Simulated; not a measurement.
# Rb2Br6W, r2SCAN: a self-consistent calculation at fixed positions

Program: an electronic-structure code (development build), plane waves with its own PAW datasets. The cell matches entry 8104193 of the Crystallography Open Database, at 0.972 times its volume per atom.

## Input

Lengths are in Å, energies in eV and positions fractional. Keys for the starting density, mixing and convergence are left out.

```yaml
crystal:
  lattice:
    - [0.0, 5.195249, 5.195249]
    - [5.195249, 0.0, 5.195249]
    - [5.195249, 5.195249, 0.0]
  atoms:
    - { symbol: Rb, position: [0.25, 0.25, 0.25] }
    - { symbol: Rb, position: [0.75, 0.75, 0.75] }
    - { symbol: Br, position: [0.75979, 0.24021, 0.24021] }
    - { symbol: Br, position: [0.24021, 0.75979, 0.24021] }
    - { symbol: Br, position: [0.24021, 0.75979, 0.75979] }
    - { symbol: Br, position: [0.75979, 0.24021, 0.75979] }
    - { symbol: Br, position: [0.24021, 0.24021, 0.75979] }
    - { symbol: Br, position: [0.75979, 0.75979, 0.24021] }
    - { symbol: W, position: [0.0, 0.0, 0.0] }
kpoints:
  mp_grid: { grid: [3, 3, 3], shift: [0.0, 0.0, 0.0] }
magnetization:
  spin_polarized: false
scf:
  occupations: { method: fermi_dirac, width: 0.0103 }
  lower_state_search: "off"
hamiltonian:
  pseudopotentials: { kind: paw }
  xc: r2scan
basis:
  ecutwfc: 500
```

## Result

- Free energy: -33721.0766 eV per cell, -3746.7863 eV per atom (its zero depends on the PAW datasets)
- Energy extrapolated to zero smearing: -33721.0740 eV per cell
- Valence electrons: 74
- k-points at the start of the run: 4
- Spin: not polarised

Electrons near each atom are the smooth valence density's integral over a sphere (radii in Å: Rb 1.40, Br 1.40, W 1.40). The spheres may overlap, only waves up to 11 Å⁻¹ are summed, and the values aren't ionic charges.

| Atom | Electrons |
|---|---|
| Rb 1 | 7.44 |
| Rb 2 | 7.44 |
| Br 3 | 6.17 |
| Br 4 | 6.17 |
| Br 5 | 6.17 |
| Br 6 | 6.17 |
| Br 7 | 6.17 |
| Br 8 | 6.17 |
| W 9 | 12.38 |

Long-wave Fourier components of the smooth valence density, as its integral over the cell times exp(-iG·r), in electrons:

| h k l | d, Å | Re | Im |
|---|---|---|---|
| 0 0 1 | 5.999 | 13.6 | 0.00 |
| 0 1 0 | 5.999 | 13.6 | 0.00 |
| 1 0 0 | 5.999 | 13.6 | 0.00 |
| 1 1 1 | 5.999 | 13.6 | 0.00 |
| 0 1 1 | 5.195 | 8.26 | 0.00 |
| 1 0 1 | 5.195 | 8.26 | 0.00 |
| 1 1 0 | 5.195 | 8.26 | 0.00 |
| 0 1 -1 | 3.674 | 11.3 | 0.00 |
| 1 0 -1 | 3.674 | 11.3 | 0.00 |
| 1 1 2 | 3.674 | 11.3 | 0.00 |
| 1 2 1 | 3.674 | 11.3 | 0.00 |
| 1 -1 0 | 3.674 | 11.3 | 0.00 |
| 2 1 1 | 3.674 | 11.3 | 0.00 |
| 0 1 2 | 3.133 | 7.21 | 0.00 |

This state isn't known to be the ground state.
